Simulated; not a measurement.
# LiZnP, HSE06: a self-consistent calculation at fixed positions

Program: an electronic-structure code (development build), plane waves with its own PAW datasets. The cell matches entry 1538772 of the Crystallography Open Database, at 1.027 times its volume per atom.

## Input

Lengths are in Å, energies in eV and positions fractional. Keys for the starting density, mixing and convergence are left out.

```yaml
crystal:
  lattice:
    - [0.0, 2.915177, 2.915177]
    - [2.915177, 0.0, 2.915177]
    - [2.915177, 2.915177, 0.0]
  atoms:
    - { symbol: Li, position: [0.75, 0.75, 0.75] }
    - { symbol: Zn, position: [0.25, 0.25, 0.25] }
    - { symbol: P, position: [0.0, 0.0, 0.0] }
kpoints:
  mp_grid: { grid: [3, 3, 3], shift: [0, 0, 0] }
magnetization:
  spin_polarized: false
scf:
  occupations: { method: fermi_dirac, width: 0.0185 }
hamiltonian:
  pseudopotentials: { kind: paw }
  xc: hse06
basis:
  ecutwfc: 420
```

## Result

The hybrid ran on the mesh above. Its free energy and density were then corrected to a 5×5×5 mesh, by adding the change that a PBE run showed between the two meshes.

- Free energy: -4281.7165 eV per cell, -1427.2388 eV per atom (its zero depends on the PAW datasets)
- Valence electrons: 20
- k-points at the start of the run: 4
- Spin: not polarised

Electrons near each atom are the smooth valence density's integral over a sphere (radii in Å: Li 1.40, Zn 1.40, P 1.39). The spheres may overlap, only waves up to 11 Å⁻¹ are summed, and the values aren't ionic charges.

| Atom | Electrons |
|---|---|
| Li 1 | 2.95 |
| Zn 2 | 11.27 |
| P 3 | 4.68 |

Long-wave Fourier components of the smooth valence density, as its integral over the cell times exp(-iG·r), in electrons:

| h k l | d, Å | Re | Im |
|---|---|---|---|
| 0 0 1 | 3.366 | 2.30 | -6.96 |
| 0 1 0 | 3.366 | 2.30 | -6.96 |
| 1 0 0 | 3.366 | 2.30 | -6.96 |
| 1 1 1 | 3.366 | 2.30 | 6.96 |
| 0 1 1 | 2.915 | -8.42 | 0.00 |
| 1 0 1 | 2.915 | -8.42 | 0.00 |
| 1 1 0 | 2.915 | -8.42 | 0.00 |
| 0 1 -1 | 2.061 | 8.44 | 0.00 |
| 1 0 -1 | 2.061 | 8.44 | 0.00 |
| 1 1 2 | 2.061 | 8.44 | 0.00 |
| 1 2 1 | 2.061 | 8.44 | 0.00 |
| 1 -1 0 | 2.061 | 8.44 | 0.00 |
| 2 1 1 | 2.061 | 8.44 | 0.00 |
| 0 1 2 | 1.758 | -0.06 | 4.35 |

This state isn't known to be the ground state.
